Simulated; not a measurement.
# SrPt3Hg2, PBE: a self-consistent calculation at fixed positions

Program: an electronic-structure code (development build), plane waves with its own PAW datasets. The cell is a known structure type with other elements put in, then strained and with its atoms displaced. It was generated, and needn't be a real material.

## Input

Lengths are in Å, energies in eV and positions fractional. Keys for the starting density, mixing and convergence are left out.

```yaml
crystal:
  lattice:
    - [5.959796, 0.003027, -0.002415]
    - [-2.977276, 5.166757, 0.004965]
    - [-0.001661, 0.002984, 4.101749]
  atoms:
    - { symbol: Sr, position: [0.953211, 0.000598, 0.040123] }
    - { symbol: Pt, position: [0.453406, 0.024415, 0.468537] }
    - { symbol: Pt, position: [0.457205, 0.48154, 0.591105] }
    - { symbol: Pt, position: [0.987581, 0.523952, 0.486024] }
    - { symbol: Hg, position: [0.666698, 0.351866, 0.030457] }
    - { symbol: Hg, position: [0.302324, 0.677544, 0.911751] }
kpoints:
  mp_grid: { grid: [4, 4, 5], shift: [0.5, 0.0, 0.0] }
magnetization:
  spin_polarized: false
scf:
  occupations: { method: fermi_dirac }
  lower_state_search: "off"
hamiltonian:
  pseudopotentials: { kind: paw }
  xc: pbe
basis:
  ecutwfc: 420
```

## Result

- Free energy: -68739.1504 eV per cell, -11456.5251 eV per atom (its zero depends on the PAW datasets)
- Energy extrapolated to zero smearing: -68739.1180 eV per cell
- Valence electrons: 104
- k-points at the start of the run: 40
- Spin: not polarised

Electrons near each atom are the smooth valence density's integral over a sphere (radii in Å: Sr 1.40, Pt 1.40, Hg 1.40). The spheres may overlap, only waves up to 11 Å⁻¹ are summed, and the values aren't ionic charges.

| Atom | Electrons |
|---|---|
| Sr 1 | 7.97 |
| Pt 2 | 17.05 |
| Pt 3 | 17.26 |
| Pt 4 | 17.15 |
| Hg 5 | 19.01 |
| Hg 6 | 19.24 |

Long-wave Fourier components of the smooth valence density, as its integral over the cell times exp(-iG·r), in electrons:

| h k l | d, Å | Re | Im |
|---|---|---|---|
| 0 1 0 | 5.168 | -25.2 | -0.20 |
| 1 0 0 | 5.165 | -20.8 | -6.44 |
| 1 -1 0 | 5.161 | -25.0 | -9.07 |
| 0 0 1 | 4.102 | -4.37 | 7.09 |
| 0 1 1 | 3.215 | -5.72 | -9.52 |
| 1 -1 -1 | 3.213 | 12.4 | -0.75 |
| 1 0 1 | 3.212 | 13.4 | -0.15 |
| 1 0 -1 | 3.212 | -6.95 | 14.0 |
| 0 1 -1 | 3.211 | 9.64 | 11.1 |
| 1 -1 1 | 3.209 | -5.62 | 7.63 |
| 1 1 0 | 2.984 | 17.4 | 4.73 |
| 1 -2 0 | 2.982 | 18.3 | 5.68 |
| 2 -1 0 | 2.980 | 14.9 | 8.94 |
| 0 2 0 | 2.584 | 20.7 | -1.65 |

This state isn't known to be the ground state.
